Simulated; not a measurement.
# P4HgC4F6, a composed functional: a self-consistent calculation at fixed positions

Program: an electronic-structure code (development build), plane waves with its own PAW datasets. The cell is a stack of two films. It was generated, and needn't be a real material.

## Input

Lengths are in Å, energies in eV and positions fractional. Keys for the starting density, mixing and convergence are left out.

```yaml
crystal:
  lattice:
    - [5.12449, -0.211859, 0.046171]
    - [1.536418, -5.319969, -0.048092]
    - [0.071517, 0.089308, 7.962678]
  atoms:
    - { symbol: P, position: [0.216651, 0.455671, 0.162292] }
    - { symbol: P, position: [0.184939, 0.084896, 0.233058] }
    - { symbol: P, position: [0.826802, 0.638165, 0.164243] }
    - { symbol: P, position: [0.837382, 0.021364, 0.104797] }
    - { symbol: Hg, position: [0.903073, 0.196712, 0.784352] }
    - { symbol: C, position: [0.577422, 0.417534, 0.654932] }
    - { symbol: C, position: [0.208211, 0.986632, 0.9101] }
    - { symbol: F, position: [0.360111, 0.318396, 0.616956] }
    - { symbol: F, position: [0.422656, 0.08679, 0.946679] }
    - { symbol: C, position: [0.554178, 0.630593, 0.609579] }
    - { symbol: C, position: [0.226593, 0.77466, 0.946715] }
    - { symbol: F, position: [0.340257, 0.781607, 0.524057] }
    - { symbol: F, position: [0.873977, 0.047314, 0.373371] }
    - { symbol: F, position: [0.744027, 0.757218, 0.631532] }
    - { symbol: F, position: [0.039414, 0.647164, 0.917273] }
kpoints:
  mp_grid: { grid: [4, 4, 3], shift: [0.5, 0.0, 0.0] }
magnetization:
  spin_polarized: false
scf:
  occupations: { method: fermi_dirac }
  lower_state_search: "off"
hamiltonian:
  pseudopotentials: { kind: paw }
  xc: { exchange: { b88: 0.14, rpw86: 0.86 }, correlation: pbe }
basis:
  ecutwfc: 420
```

## Result

- Free energy: -22843.4160 eV per cell, -1522.8944 eV per atom (its zero depends on the PAW datasets)
- Energy extrapolated to zero smearing: -22843.3962 eV per cell
- Valence electrons: 98
- k-points at the start of the run: 24
- Spin: not polarised

Electrons near each atom are the smooth valence density's integral over a sphere (radii in Å: P 1.39, Hg 1.40, C 1.06, F 0.96). The spheres may overlap, only waves up to 11 Å⁻¹ are summed, and the values aren't ionic charges.

| Atom | Electrons |
|---|---|
| P 1 | 4.91 |
| P 2 | 4.66 |
| P 3 | 4.87 |
| P 4 | 4.70 |
| Hg 5 | 18.95 |
| C 6 | 4.88 |
| C 7 | 5.10 |
| F 8 | 6.75 |
| F 9 | 6.80 |
| C 10 | 5.43 |
| C 11 | 4.95 |
| F 12 | 6.82 |
| F 13 | 6.63 |
| F 14 | 6.79 |
| F 15 | 6.85 |

Long-wave Fourier components of the smooth valence density, as its integral over the cell times exp(-iG·r), in electrons:

| h k l | d, Å | Re | Im |
|---|---|---|---|
| 0 0 1 | 7.960 | 5.07 | 23.5 |
| 0 1 0 | 5.251 | 11.6 | -5.43 |
| 1 0 0 | 4.864 | 11.5 | 1.31 |
| 0 1 -1 | 4.432 | -3.25 | -1.59 |
| 0 1 1 | 4.336 | 13.6 | -6.58 |
| 1 1 0 | 4.315 | 10.7 | -3.00 |
| 1 0 1 | 4.195 | 7.77 | -5.83 |
| 1 0 -1 | 4.106 | 17.5 | -6.01 |
| 0 0 2 | 3.980 | -1.72 | -1.66 |
| 1 1 1 | 3.797 | 1.19 | 9.16 |
| 1 1 -1 | 3.791 | -14.1 | -3.39 |
| 0 1 -2 | 3.209 | -5.13 | 2.99 |
| 0 1 2 | 3.136 | 6.98 | 33.6 |
| 1 0 2 | 3.117 | -12.2 | 1.17 |

This state isn't known to be the ground state.
